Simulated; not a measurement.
# Cu6S8P2, r2SCAN: a self-consistent calculation at fixed positions

Program: an electronic-structure code (development build), plane waves with its own PAW datasets. The cell matches entry 7706794 of the Crystallography Open Database, at 0.978 times its volume per atom.

## Input

Lengths are in Å, energies in eV and positions fractional. Keys for the starting density, mixing and convergence are left out.

```yaml
crystal:
  lattice:
    - [7.22427965, 0.0, 0.0]
    - [0.0, 6.28656936, 0.0]
    - [0.0, 0.0, 6.0371551]
  atoms:
    - { symbol: Cu, position: [0.5, 0.35265, 0.58397] }
    - { symbol: Cu, position: [0.0, 0.64735, 0.08397] }
    - { symbol: Cu, position: [0.24561, 0.82142, 0.57297] }
    - { symbol: Cu, position: [0.25439, 0.17858, 0.07297] }
    - { symbol: Cu, position: [0.75439, 0.82142, 0.57297] }
    - { symbol: Cu, position: [0.74561, 0.17858, 0.07297] }
    - { symbol: S, position: [0.2332, 0.16833, 0.6968] }
    - { symbol: S, position: [0.2668, 0.83167, 0.1968] }
    - { symbol: S, position: [0.7668, 0.16833, 0.6968] }
    - { symbol: S, position: [0.7332, 0.83167, 0.1968] }
    - { symbol: S, position: [0.0, 0.3177, 0.2447] }
    - { symbol: S, position: [0.5, 0.6823, 0.7447] }
    - { symbol: S, position: [0.0, 0.6281, 0.704] }
    - { symbol: S, position: [0.5, 0.3719, 0.204] }
    - { symbol: P, position: [0.0, 0.3231, 0.5853] }
    - { symbol: P, position: [0.5, 0.6769, 0.0853] }
kpoints:
  mp_grid: { grid: [3, 3, 3], shift: [0.0, 0.5, 0.5] }
magnetization:
  spin_polarized: false
scf:
  occupations: { method: fermi_dirac }
  lower_state_search: "off"
hamiltonian:
  pseudopotentials: { kind: paw }
  xc: r2scan
basis:
  ecutwfc: 500
```

## Result

- Free energy: -48558.1482 eV per cell, -3034.8843 eV per atom (its zero depends on the PAW datasets)
- Energy extrapolated to zero smearing: -48558.1481 eV per cell
- Valence electrons: 172
- k-points at the start of the run: 8
- Spin: not polarised

Electrons near each atom are the smooth valence density's integral over a sphere (radii in Å: Cu 1.40, S 1.32, P 1.39). The spheres may overlap, only waves up to 11 Å⁻¹ are summed, and the values aren't ionic charges.

| Atom | Electrons |
|---|---|
| Cu 1 | 18.70 |
| Cu 2 | 18.70 |
| Cu 3 | 18.79 |
| Cu 4 | 18.79 |
| Cu 5 | 18.79 |
| Cu 6 | 18.79 |
| S 7 | 5.62 |
| S 8 | 5.62 |
| S 9 | 5.62 |
| S 10 | 5.62 |
| S 11 | 5.66 |
| S 12 | 5.66 |
| S 13 | 5.65 |
| S 14 | 5.65 |
| P 15 | 5.54 |
| P 16 | 5.54 |

Long-wave Fourier components of the smooth valence density, as its integral over the cell times exp(-iG·r), in electrons:

| h k l | d, Å | Re | Im |
|---|---|---|---|
| 0 1 0 | 6.287 | 4.77 | 0.00 |
| 1 1 0 | 4.742 | 0.00 | 19.8 |
| 1 -1 0 | 4.742 | 0.00 | -19.8 |
| 1 0 1 | 4.633 | 19.4 | -11.6 |
| 1 0 -1 | 4.633 | 19.4 | 11.6 |
| 0 1 1 | 4.354 | -10.1 | -23.5 |
| 0 1 -1 | 4.354 | 10.1 | -23.5 |
| 1 1 1 | 3.729 | -14.2 | 7.83 |
| 1 1 -1 | 3.729 | -14.2 | -7.83 |
| 1 -1 1 | 3.729 | -14.2 | 7.83 |
| 1 -1 -1 | 3.729 | -14.2 | -7.83 |
| 2 0 0 | 3.612 | -26.6 | 0.00 |
| 0 2 0 | 3.143 | -57.2 | 0.00 |
| 2 1 0 | 3.132 | -56.7 | 0.00 |

This state isn't known to be the ground state.
